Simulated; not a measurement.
# Ir4C8Yb4, PBE: a self-consistent calculation at fixed positions

Program: an electronic-structure code (development build), plane waves with its own PAW datasets. The cell is a known structure type with other elements put in, then strained and with its atoms displaced. It was generated, and needn't be a real material.

## Input

Lengths are in Å, energies in eV and positions fractional. Keys for the starting density, mixing and convergence are left out.

```yaml
crystal:
  lattice:
    - [3.679887, 0.002942, 0.001204]
    - [0.002942, 3.638341, -0.047532]
    - [0.00468, -0.184824, 14.503212]
  atoms:
    - { symbol: Ir, position: [0.122636, 0.131814, 0.591126] }
    - { symbol: Ir, position: [0.831023, 0.134978, 0.339903] }
    - { symbol: Ir, position: [0.840745, 0.84994, 0.09603] }
    - { symbol: Ir, position: [0.196676, 0.827815, 0.850791] }
    - { symbol: C, position: [0.16133, 0.185486, 0.459764] }
    - { symbol: C, position: [0.860421, 0.126751, 0.215853] }
    - { symbol: C, position: [0.885641, 0.814558, 0.956995] }
    - { symbol: C, position: [0.172205, 0.854312, 0.705081] }
    - { symbol: C, position: [0.13761, 0.650013, 0.631482] }
    - { symbol: C, position: [0.37141, 0.133325, 0.388569] }
    - { symbol: C, position: [0.901552, 0.325328, 0.137873] }
    - { symbol: C, position: [0.681311, 0.842458, 0.886972] }
    - { symbol: Yb, position: [0.361966, 0.366345, 0.995774] }
    - { symbol: Yb, position: [0.617599, 0.353783, 0.744275] }
    - { symbol: Yb, position: [0.658074, 0.66186, 0.499578] }
    - { symbol: Yb, position: [0.363562, 0.674921, 0.244651] }
kpoints:
  mp_grid: { grid: [5, 5, 2], shift: [0.0, 0.5, 0.0] }
magnetization:
  spin_polarized: false
scf:
  occupations: { method: fermi_dirac }
  lower_state_search: "off"
hamiltonian:
  pseudopotentials: { kind: paw }
  xc: pbe
basis:
  ecutwfc: 420
```

## Result

- Free energy: -104926.0411 eV per cell, -6557.8776 eV per atom (its zero depends on the PAW datasets)
- Energy extrapolated to zero smearing: -104925.8031 eV per cell
- Valence electrons: 196
- k-points at the start of the run: 26
- Spin: not polarised

Electrons near each atom are the smooth valence density's integral over a sphere (radii in Å: Ir 1.40, C 1.06, Yb 1.40). The spheres may overlap, only waves up to 11 Å⁻¹ are summed, and the values aren't ionic charges.

| Atom | Electrons |
|---|---|
| Ir 1 | 17.13 |
| Ir 2 | 17.08 |
| Ir 3 | 16.95 |
| Ir 4 | 16.99 |
| C 5 | 4.60 |
| C 6 | 4.75 |
| C 7 | 4.75 |
| C 8 | 4.59 |
| C 9 | 4.80 |
| C 10 | 4.70 |
| C 11 | 4.61 |
| C 12 | 4.83 |
| Yb 13 | 22.29 |
| Yb 14 | 22.24 |
| Yb 15 | 22.29 |
| Yb 16 | 22.31 |

Long-wave Fourier components of the smooth valence density, as its integral over the cell times exp(-iG·r), in electrons:

| h k l | d, Å | Re | Im |
|---|---|---|---|
| 0 0 1 | 14.500 | 0.18 | -0.58 |
| 0 0 2 | 7.250 | 0.94 | -1.44 |
| 0 0 3 | 4.833 | -0.48 | 5.29 |
| 1 0 0 | 3.680 | -15.3 | -0.14 |
| 0 1 0 | 3.637 | -6.75 | 6.43 |
| 0 0 4 | 3.625 | 34.1 | -12.8 |
| 1 0 1 | 3.567 | 2.19 | -18.9 |
| 1 0 -1 | 3.566 | -8.08 | -13.3 |
| 0 1 -1 | 3.550 | -18.1 | 7.33 |
| 0 1 1 | 3.507 | 9.40 | -3.55 |
| 0 1 -2 | 3.285 | -1.58 | -3.75 |
| 1 0 2 | 3.282 | 7.07 | -8.04 |
| 1 0 -2 | 3.280 | 2.56 | 11.1 |
| 0 1 2 | 3.218 | -2.37 | 5.08 |

This state isn't known to be the ground state.
